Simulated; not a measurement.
# Eu2O2, PBE +U: a self-consistent calculation at fixed positions

Program: an electronic-structure code (development build), plane waves with its own PAW datasets. The cell is a known structure type with other elements put in, at an estimated volume. It was generated, and needn't be a real material.

## Input

Lengths are in Å, energies in eV and positions fractional. Keys for the starting density, mixing and convergence are left out.

```yaml
crystal:
  lattice:
    - [5.12186885, 2.56093443, 2.56093443]
    - [2.56093443, 5.12186885, 2.56093443]
    - [2.56093443, 2.56093443, 5.12186885]
  atoms:
    - { symbol: Eu, position: [0.0, 0.0, 0.0], spin: 7.0 }
    - { symbol: Eu, position: [0.5, 0.5, 0.5], spin: 7.0 }
    - { symbol: O, position: [0.25, 0.25, 0.25] }
    - { symbol: O, position: [0.75, 0.75, 0.75] }
kpoints:
  mp_grid: { grid: [6, 6, 6], shift: [0.5, 0.5, 0.5] }
magnetization:
  spin_polarized: true
scf:
  occupations: { method: fermi_dirac, width: 0.0367 }
hamiltonian:
  pseudopotentials: { kind: paw }
  xc: pbe
  hubbard:
    projectors: all-electron-ortho-atomic
    sites: [{ species: Eu, l: f, u_eff: 5.81 }]
basis:
  ecutwfc: 420
```

## Result

- Free energy: -18673.0400 eV per cell, -4668.2600 eV per atom (its zero depends on the PAW datasets)
- Energy extrapolated to zero smearing: -18673.0399 eV per cell
- Valence electrons: 46
- k-points at the start of the run: 28
- Spin: collinear
- Total spin moment of the cell: about 14.0 μB

Electrons near each atom are the smooth valence density's integral over a sphere (radii in Å: Eu 1.40, O 0.95). The spheres may overlap, only waves up to 11 Å⁻¹ are summed, and the values aren't ionic charges. The spin moments are the program's own, from other spheres that don't overlap.

| Atom | Electrons | Spin moment, μB |
|---|---|---|
| Eu 1 | 14.95 | 6.76 |
| Eu 2 | 14.95 | 6.76 |
| O 3 | 5.63 | -0.08 |
| O 4 | 5.63 | -0.08 |

Long-wave Fourier components of the smooth valence density, as its integral over the cell times exp(-iG·r), in electrons:

| h k l | d, Å | Re | Im |
|---|---|---|---|
| 2 2 2 | 2.957 | 10.4 | 0.00 |
| 1 1 0 | 2.957 | 10.4 | 0.00 |
| 1 0 1 | 2.957 | 10.4 | 0.00 |
| 0 1 1 | 2.957 | 10.4 | 0.00 |
| 1 1 2 | 2.561 | 25.1 | 0.00 |
| 1 2 1 | 2.561 | 25.1 | 0.00 |
| 2 1 1 | 2.561 | 25.1 | 0.00 |
| 3 3 2 | 1.811 | 15.2 | 0.00 |
| 2 3 3 | 1.811 | 15.2 | 0.00 |
| 3 2 3 | 1.811 | 15.2 | 0.00 |
| 0 1 -1 | 1.811 | 15.2 | 0.00 |
| 1 0 -1 | 1.811 | 15.2 | 0.00 |
| 1 -1 0 | 1.811 | 15.2 | 0.00 |
| 3 3 4 | 1.544 | 3.46 | 0.00 |

This state isn't known to be the ground state.
